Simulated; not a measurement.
# SnErPd2, PBE: a self-consistent calculation at fixed positions

Program: an electronic-structure code (development build), plane waves with its own PAW datasets. The cell is strained, with displaced atoms. It was generated, and needn't be a real material.

## Input

Lengths are in Å, energies in eV and positions fractional. Keys for the starting density, mixing and convergence are left out.

```yaml
crystal:
  lattice:
    - [0.015363, 3.406312, 3.43443]
    - [3.416616, -0.01477, 3.464563]
    - [3.386318, 3.406147, 0.015528]
  atoms:
    - { symbol: Sn, position: [0.514075, 0.486231, 0.504554] }
    - { symbol: Er, position: [0.969094, 0.04897, 0.99977] }
    - { symbol: Pd, position: [0.234816, 0.233885, 0.291197] }
    - { symbol: Pd, position: [0.74226, 0.776243, 0.71937] }
kpoints:
  mp_grid: { grid: [5, 5, 5], shift: [0.5, 0.5, 0.0] }
magnetization:
  spin_polarized: false
scf:
  occupations: { method: fermi_dirac }
  lower_state_search: "off"
hamiltonian:
  pseudopotentials: { kind: paw }
  xc: pbe
basis:
  ecutwfc: 420
```

## Result

- Free energy: -32058.8798 eV per cell, -8014.7199 eV per atom (its zero depends on the PAW datasets)
- Energy extrapolated to zero smearing: -32058.5647 eV per cell
- Valence electrons: 72
- k-points at the start of the run: 63
- Spin: not polarised

Electrons near each atom are the smooth valence density's integral over a sphere (radii in Å: Sn 1.40, Er 1.40, Pd 1.40). The spheres may overlap, only waves up to 11 Å⁻¹ are summed, and the values aren't ionic charges.

| Atom | Electrons |
|---|---|
| Sn 1 | 12.26 |
| Er 2 | 20.10 |
| Pd 3 | 17.28 |
| Pd 4 | 17.27 |

Long-wave Fourier components of the smooth valence density, as the integral over the cell of the density times exp(-iG·r), in electrons:

| h k l | d, Å | Re | Im |
|---|---|---|---|
| 0 1 0 | 3.974 | 9.89 | -6.12 |
| 1 1 1 | 3.951 | 8.77 | -1.58 |
| 1 0 0 | 3.927 | 7.30 | 4.18 |
| 0 0 1 | 3.927 | 0.71 | 0.52 |
| 1 1 0 | 3.442 | -0.66 | -2.84 |
| 1 0 1 | 3.414 | -0.71 | 1.03 |
| 0 1 1 | 3.393 | -1.47 | -2.56 |
| 1 2 1 | 2.433 | 37.0 | -5.18 |
| 0 1 -1 | 2.429 | 36.2 | -3.00 |
| 2 1 1 | 2.418 | 37.8 | 1.74 |
| 1 -1 0 | 2.412 | 36.0 | 6.77 |
| 1 1 2 | 2.401 | 36.7 | -2.21 |
| 1 0 -1 | 2.400 | 36.7 | 3.88 |
| 1 2 0 | 2.082 | -0.17 | -4.89 |

This state isn't known to be the ground state. Spin polarisation was switched off, and a magnetic state may lie much lower.
